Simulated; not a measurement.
# Mo5LiSe8, a composed functional: a self-consistent calculation at fixed positions

Program: an electronic-structure code (development build), plane waves with its own PAW datasets. The cell is a crystal's, with a point defect. It was generated, and needn't be a real material.

## Input

Lengths are in Å, energies in eV and positions fractional. Keys for the starting density, mixing and convergence are left out.

```yaml
crystal:
  lattice:
    - [4.69062, 2.613941, 3.640832]
    - [-4.854093, 2.792918, 3.717112]
    - [0.073263, -5.797825, 3.965276]
  atoms:
    - { symbol: Mo, position: [0.210538, 0.398161, 0.537516] }
    - { symbol: Mo, position: [0.545035, 0.20983, 0.391324] }
    - { symbol: Mo, position: [0.403798, 0.550496, 0.215906] }
    - { symbol: Mo, position: [0.781113, 0.589022, 0.456162] }
    - { symbol: Li, position: [0.443279, 0.803651, 0.612654] }
    - { symbol: Mo, position: [0.588906, 0.450328, 0.781059] }
    - { symbol: Se, position: [0.22801, 0.22841, 0.223337] }
    - { symbol: Se, position: [0.786188, 0.804312, 0.799576] }
    - { symbol: Se, position: [0.382855, 0.135112, 0.736926] }
    - { symbol: Se, position: [0.743189, 0.380103, 0.140034] }
    - { symbol: Se, position: [0.112539, 0.728542, 0.388562] }
    - { symbol: Se, position: [0.622625, 0.861696, 0.256373] }
    - { symbol: Se, position: [0.271389, 0.605552, 0.870101] }
    - { symbol: Se, position: [0.865693, 0.264514, 0.60924] }
kpoints:
  mp_grid: { grid: [3, 3, 3], shift: [0.0, 0.5, 0.5] }
magnetization:
  spin_polarized: false
scf:
  occupations: { method: cold, width: 0.1039 }
  lower_state_search: "off"
hamiltonian:
  pseudopotentials: { kind: paw }
  xc: { exchange: r2scan, correlation: pbe }
basis:
  ecutwfc: 500
```

## Result

- Free energy: -68867.4915 eV per cell, -4919.1065 eV per atom (its zero depends on the PAW datasets)
- Energy extrapolated to zero smearing: -68867.4867 eV per cell
- Valence electrons: 201
- k-points at the start of the run: 14
- Spin: not polarised

Electrons near each atom are the smooth valence density's integral over a sphere (radii in Å: Mo 1.40, Li 1.40, Se 1.40). The spheres may overlap, only waves up to 11 Å⁻¹ are summed, and the values aren't ionic charges.

| Atom | Electrons |
|---|---|
| Mo 1 | 12.77 |
| Mo 2 | 12.82 |
| Mo 3 | 12.77 |
| Mo 4 | 12.71 |
| Li 5 | 3.03 |
| Mo 6 | 12.65 |
| Se 7 | 15.41 |
| Se 8 | 14.94 |
| Se 9 | 15.20 |
| Se 10 | 15.22 |
| Se 11 | 15.28 |
| Se 12 | 15.19 |
| Se 13 | 15.21 |
| Se 14 | 15.35 |

Long-wave Fourier components of the smooth valence density, as its integral over the cell times exp(-iG·r), in electrons:

| h k l | d, Å | Re | Im |
|---|---|---|---|
| 0 0 1 | 7.019 | -28.4 | -7.80 |
| 0 1 0 | 6.710 | -38.8 | -11.7 |
| 1 0 0 | 6.481 | -26.7 | 3.78 |
| 0 1 -1 | 4.947 | -0.64 | 7.33 |
| 1 0 -1 | 4.785 | -9.32 | -5.29 |
| 1 -1 0 | 4.769 | 6.07 | -5.29 |
| 0 1 1 | 4.759 | 0.34 | 11.6 |
| 1 0 1 | 4.738 | -15.4 | 2.41 |
| 1 1 0 | 4.561 | -9.90 | 12.9 |
| 1 -1 1 | 3.982 | 13.9 | 11.2 |
| 1 -1 -1 | 3.908 | 9.33 | 5.77 |
| 1 1 -1 | 3.884 | 17.0 | -6.60 |
| 1 1 1 | 3.767 | 8.99 | -1.45 |
| 0 0 2 | 3.510 | -41.8 | 9.35 |

This state isn't known to be the ground state.
